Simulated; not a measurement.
# CdCrF6, PBE with spin-orbit coupling: a self-consistent calculation at fixed positions

Program: an electronic-structure code (development build), plane waves with its own PAW datasets. The cell is strained, with displaced atoms. It was generated, and needn't be a real material.

## Input

Lengths are in Å, energies in eV and positions fractional. Keys for the starting density, mixing and convergence are left out.

```yaml
crystal:
  lattice:
    - [2.696878, 4.530068, 0.13104]
    - [-2.500385, 4.416622, 0.040705]
    - [0.016957, -2.891722, 4.715815]
  atoms:
    - { symbol: Cd, position: [0.501128, 0.501912, 0.502931] }
    - { symbol: Cr, position: [0.993915, 0.003667, 0.999121], spin: 3, spin_axis: [0.51138, 0.85899, 0.02485] }
    - { symbol: F, position: [0.224493, 0.628139, 0.777356] }
    - { symbol: F, position: [0.924632, 0.221994, 0.775095] }
    - { symbol: F, position: [0.623187, 0.923594, 0.77058] }
    - { symbol: F, position: [0.780538, 0.374395, 0.226566] }
    - { symbol: F, position: [0.073849, 0.777857, 0.219798] }
    - { symbol: F, position: [0.378675, 0.065744, 0.227504] }
kpoints:
  mp_grid: { grid: [4, 4, 4], shift: [0.5, 0.0, 0.0] }
magnetization:
  noncollinear: true
  spin_orbit: true
scf:
  occupations: { method: fermi_dirac, width: 0.0607 }
hamiltonian:
  pseudopotentials: { kind: paw_fr }
  xc: pbe
basis:
  ecutwfc: 420
```

## Result

- Free energy: -16487.3410 eV per cell, -2060.9176 eV per atom (its zero depends on the PAW datasets)
- Energy extrapolated to zero smearing: -16487.3098 eV per cell
- Valence electrons: 76
- k-points at the start of the run: 64
- Spin: spinor wavefunctions
- Total spin moment of the cell: about (-0.8, 1.6, -1.0) μB

Electrons near each atom are the smooth valence density's integral over a sphere (radii in Å: Cd 1.40, Cr 1.40, F 0.96). The spheres may overlap, only waves up to 11 Å⁻¹ are summed, and the values aren't ionic charges. The spin moments are the program's own, under a smooth weight round each atom that overlaps its neighbours', so an atom can show some of a neighbour's spin and they needn't add up to the total.

| Atom | Electrons | Spin moment (x, y, z), μB |
|---|---|---|
| Cd 1 | 18.52 | 0.00, 0.00, 0.00 |
| Cr 2 | 14.60 | -0.70, 1.39, -0.89 |
| F 3 | 6.69 | -0.05, 0.09, -0.06 |
| F 4 | 6.70 | -0.05, 0.10, -0.07 |
| F 5 | 6.68 | -0.04, 0.09, -0.06 |
| F 6 | 6.70 | -0.05, 0.11, -0.07 |
| F 7 | 6.69 | -0.05, 0.10, -0.07 |
| F 8 | 6.66 | -0.04, 0.07, -0.05 |

Long-wave Fourier components of the smooth valence density, as its integral over the cell times exp(-iG·r), in electrons:

| h k l | d, Å | Re | Im |
|---|---|---|---|
| 0 0 1 | 4.768 | 0.75 | 0.39 |
| 1 0 0 | 4.420 | -0.84 | 0.59 |
| 1 1 -1 | 4.220 | -0.11 | 0.12 |
| 0 1 0 | 4.200 | -0.32 | 0.39 |
| 1 1 0 | 3.854 | 28.4 | -0.58 |
| 1 0 -1 | 3.772 | 28.4 | 0.37 |
| 0 1 -1 | 3.769 | 27.9 | 0.21 |
| 1 0 1 | 2.886 | 21.1 | -0.31 |
| 0 1 1 | 2.764 | 20.0 | -0.32 |
| 1 1 -2 | 2.743 | 19.8 | 0.65 |
| 2 1 -1 | 2.633 | 6.71 | 0.26 |
| 1 -1 0 | 2.596 | 5.78 | 0.76 |
| 1 2 -1 | 2.537 | 6.29 | -0.25 |
| 1 1 1 | 2.451 | -6.19 | 0.88 |

This state isn't known to be the ground state.
